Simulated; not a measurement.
# HgO2K2, r2SCAN: a self-consistent calculation at fixed positions

Program: an electronic-structure code (development build), plane waves with its own PAW datasets. The cell is strained, with displaced atoms. It was generated, and needn't be a real material.

## Input

Lengths are in Å, energies in eV and positions fractional. Keys for the starting density, mixing and convergence are left out.

```yaml
crystal:
  lattice:
    - [0.134569, 4.025276, -0.022023]
    - [3.937499, 0.134569, 0.056105]
    - [1.936033, 2.119176, -6.965808]
  atoms:
    - { symbol: Hg, position: [0.972367, 0.989478, 0.028112] }
    - { symbol: O, position: [0.185989, 0.16539, 0.721616] }
    - { symbol: O, position: [0.867509, 0.822626, 0.275621] }
    - { symbol: K, position: [0.383893, 0.402426, 0.313726] }
    - { symbol: K, position: [0.717502, 0.706892, 0.645899] }
kpoints:
  mp_grid: { grid: [5, 5, 3], shift: [0.0, 0.0, 0.5] }
magnetization:
  spin_polarized: false
scf:
  occupations: { method: fermi_dirac }
  lower_state_search: "off"
hamiltonian:
  pseudopotentials: { kind: paw }
  xc: r2scan
basis:
  ecutwfc: 500
```

## Result

- Free energy: -18049.3910 eV per cell, -3609.8782 eV per atom (its zero depends on the PAW datasets)
- Energy extrapolated to zero smearing: -18049.3910 eV per cell
- Valence electrons: 50
- k-points at the start of the run: 38
- Spin: not polarised

Electrons near each atom are the smooth valence density's integral over a sphere (radii in Å: Hg 1.40, O 0.95, K 1.40). The spheres may overlap, only waves up to 11 Å⁻¹ are summed, and the values aren't ionic charges.

| Atom | Electrons |
|---|---|
| Hg 1 | 19.17 |
| O 2 | 5.52 |
| O 3 | 5.84 |
| K 4 | 7.89 |
| K 5 | 7.86 |

Long-wave Fourier components of the smooth valence density, as the integral over the cell of the density times exp(-iG·r), in electrons:

| h k l | d, Å | Re | Im |
|---|---|---|---|
| 0 0 1 | 6.980 | 7.94 | -4.03 |
| 1 0 1 | 3.874 | 16.4 | -0.09 |
| 1 0 0 | 3.849 | 14.3 | 3.52 |
| 0 1 0 | 3.812 | 13.0 | 3.49 |
| 0 1 1 | 3.754 | 17.7 | -0.16 |
| 0 0 2 | 3.490 | -2.03 | -6.39 |
| 1 0 2 | 3.060 | 15.5 | -1.80 |
| 0 1 -1 | 3.046 | 12.6 | -1.89 |
| 1 0 -1 | 3.023 | 12.6 | 1.39 |
| 0 1 2 | 2.960 | 15.1 | -4.73 |
| 1 1 1 | 2.910 | 28.8 | -5.21 |
| 1 -1 0 | 2.719 | 28.6 | -0.25 |
| 1 1 0 | 2.698 | 3.87 | 5.64 |
| 1 1 2 | 2.674 | 7.60 | 0.60 |

This state isn't known to be the ground state.
